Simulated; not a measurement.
# Na2As4In2K4, BLYP: a self-consistent calculation at fixed positions

Program: an electronic-structure code (development build), plane waves with its own PAW datasets. The cell is disordered. It was generated, and needn't be a real material.

## Input

Lengths are in Å, energies in eV and positions fractional. Keys for the starting density, mixing and convergence are left out.

```yaml
crystal:
  lattice:
    - [5.867779, -0.970453, 0.039085]
    - [0.914555, 7.599217, -0.346938]
    - [0.495741, -1.137747, 7.958064]
  atoms:
    - { symbol: Na, position: [0.207417, 0.230415, 0.518066] }
    - { symbol: Na, position: [0.348988, 0.88362, 0.191942] }
    - { symbol: As, position: [0.256072, 0.58822, 0.465711] }
    - { symbol: As, position: [0.925401, 0.160419, 0.855] }
    - { symbol: As, position: [0.592307, 0.237079, 0.708066] }
    - { symbol: As, position: [0.960062, 0.548596, 0.251541] }
    - { symbol: In, position: [0.957338, 0.88547, 0.440188] }
    - { symbol: In, position: [0.268979, 0.397539, 0.944525] }
    - { symbol: K, position: [0.730045, 0.201087, 0.308604] }
    - { symbol: K, position: [0.32043, 0.907749, 0.745518] }
    - { symbol: K, position: [0.861528, 0.802185, 0.022803] }
    - { symbol: K, position: [0.743906, 0.585715, 0.620636] }
kpoints:
  mp_grid: { grid: [3, 3, 3], shift: [0.0, 0.5, 0.0] }
magnetization:
  spin_polarized: false
scf:
  occupations: { method: fermi_dirac }
  lower_state_search: "off"
hamiltonian:
  pseudopotentials: { kind: paw }
  xc: blyp
basis:
  ecutwfc: 420
```

## Result

- Free energy: -39847.7510 eV per cell, -3320.6459 eV per atom (its zero depends on the PAW datasets)
- Energy extrapolated to zero smearing: -39847.6611 eV per cell
- Valence electrons: 140
- k-points at the start of the run: 14
- Spin: not polarised

Electrons near each atom are the smooth valence density's integral over a sphere (radii in Å: Na 1.40, As 1.40, In 1.40, K 1.40). The spheres may overlap, only waves up to 11 Å⁻¹ are summed, and the values aren't ionic charges.

| Atom | Electrons |
|---|---|
| Na 1 | 8.34 |
| Na 2 | 8.30 |
| As 3 | 13.99 |
| As 4 | 13.98 |
| As 5 | 14.06 |
| As 6 | 14.02 |
| In 7 | 11.52 |
| In 8 | 11.40 |
| K 9 | 7.90 |
| K 10 | 7.93 |
| K 11 | 7.89 |
| K 12 | 7.94 |

Long-wave Fourier components of the smooth valence density, as the integral over the cell of the density times exp(-iG·r), in electrons:

| h k l | d, Å | Re | Im |
|---|---|---|---|
| 0 0 1 | 7.899 | -15.4 | 5.33 |
| 0 1 0 | 7.537 | -5.18 | -7.96 |
| 0 1 -1 | 6.000 | -19.7 | -16.9 |
| 1 0 0 | 5.921 | 20.5 | -5.38 |
| 0 1 1 | 5.032 | 31.6 | 2.88 |
| 1 0 1 | 4.940 | -1.62 | -11.2 |
| 1 -1 0 | 4.723 | -9.69 | -1.22 |
| 1 1 0 | 4.592 | 6.11 | 18.2 |
| 1 0 -1 | 4.558 | 3.86 | 20.9 |
| 1 -1 1 | 4.410 | 0.52 | 24.1 |
| 1 1 -1 | 4.043 | -10.9 | -19.9 |
| 0 0 2 | 3.949 | -3.11 | 12.1 |
| 1 1 1 | 3.901 | -2.61 | 5.80 |
| 0 1 -2 | 3.780 | -19.5 | 7.56 |

This state isn't known to be the ground state.
